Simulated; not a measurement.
# Te2Ni2Lu7, r2SCAN +U: a self-consistent calculation at fixed positions

Program: an electronic-structure code (development build), plane waves with its own PAW datasets. The cell is strained, with displaced atoms. It was generated, and needn't be a real material.

## Input

Lengths are in Å, energies in eV and positions fractional. Keys for the starting density, mixing and convergence are left out.

```yaml
crystal:
  lattice:
    - [-1.888579, 7.763154, 4.986187]
    - [3.887077, 0.014207, 0.021887]
    - [1.944732, 7.643331, -4.770543]
  atoms:
    - { symbol: Te, position: [0.326251, 0.310777, 0.677954] }
    - { symbol: Ni, position: [0.321973, 0.054372, 0.14232] }
    - { symbol: Ni, position: [0.804663, 0.02053, 0.716408] }
    - { symbol: Te, position: [0.723711, 0.235169, 0.281435] }
    - { symbol: Lu, position: [0.075609, 0.79674, 0.618865] }
    - { symbol: Lu, position: [0.372677, 0.688142, 0.914055] }
    - { symbol: Lu, position: [0.020326, 0.047533, 0.993705] }
    - { symbol: Lu, position: [0.732012, 0.636825, 0.534666] }
    - { symbol: Lu, position: [0.444121, 0.632779, 0.273548] }
    - { symbol: Lu, position: [0.657409, 0.324529, 0.931551] }
    - { symbol: Lu, position: [0.059368, 0.383893, 0.275532] }
kpoints:
  mp_grid: { grid: [2, 5, 3], shift: [0.0, 0.0, 0.0] }
magnetization:
  spin_polarized: false
scf:
  occupations: { method: fermi_dirac }
  lower_state_search: "off"
hamiltonian:
  pseudopotentials: { kind: paw }
  xc: r2scan
  hubbard:
    projectors: all-electron-ortho-atomic
    sites: [{ species: Lu, l: f, u_eff: 3.51 }]
basis:
  ecutwfc: 500
```

## Result

- Free energy: -128892.4710 eV per cell, -11717.4974 eV per atom (its zero depends on the PAW datasets)
- Energy extrapolated to zero smearing: -128892.3383 eV per cell
- Valence electrons: 243
- k-points at the start of the run: 16
- Spin: not polarised

Electrons near each atom are the smooth valence density's integral over a sphere (radii in Å: Te 1.40, Ni 1.38, Lu 1.40). The spheres may overlap, only waves up to 11 Å⁻¹ are summed, and the values aren't ionic charges.

| Atom | Electrons |
|---|---|
| Te 1 | 14.26 |
| Ni 2 | 17.69 |
| Ni 3 | 17.61 |
| Te 4 | 14.26 |
| Lu 5 | 22.71 |
| Lu 6 | 22.88 |
| Lu 7 | 22.71 |
| Lu 8 | 22.84 |
| Lu 9 | 22.82 |
| Lu 10 | 22.89 |
| Lu 11 | 22.81 |

Eigenvalues of the Hubbard occupation matrices (for one spin):

- Lu 5 4f: 1.00 1.00 1.00 1.00 1.00 1.00 1.00
- Lu 6 4f: 1.00 1.00 1.00 1.00 1.00 1.00 1.00
- Lu 7 4f: 1.00 1.00 1.00 1.00 1.00 1.00 1.00
- Lu 8 4f: 1.00 1.00 1.00 1.00 1.00 1.00 1.00
- Lu 9 4f: 1.00 1.00 1.00 1.00 1.00 1.00 1.00
- Lu 10 4f: 1.00 1.00 1.00 1.00 1.00 1.00 1.00
- Lu 11 4f: 1.00 1.00 1.00 1.00 1.00 1.00 1.00

Long-wave Fourier components of the smooth valence density, as the integral over the cell of the density times exp(-iG·r), in electrons:

| h k l | d, Å | Re | Im |
|---|---|---|---|
| 1 0 0 | 8.358 | 1.16 | -2.09 |
| 0 0 1 | 8.152 | 15.5 | -0.32 |
| 1 0 1 | 7.701 | -33.7 | -13.4 |
| 1 0 -1 | 4.888 | -0.63 | -29.1 |
| 2 0 1 | 4.598 | 16.1 | -14.7 |
| 1 0 2 | 4.494 | -9.49 | -9.82 |
| 2 0 0 | 4.179 | -6.63 | 3.04 |
| 0 0 2 | 4.076 | -11.6 | -7.97 |
| 2 0 2 | 3.850 | 0.18 | -10.1 |
| 0 1 1 | 3.775 | 4.21 | -9.61 |
| 1 -1 0 | 3.762 | 14.1 | 7.32 |
| 0 1 0 | 3.626 | -5.63 | 1.17 |
| 1 -1 -1 | 3.598 | -34.2 | -9.82 |
| 1 1 1 | 3.302 | 1.24 | 3.61 |

This state isn't known to be the ground state. Spin polarisation was switched off, and a magnetic state may lie much lower.
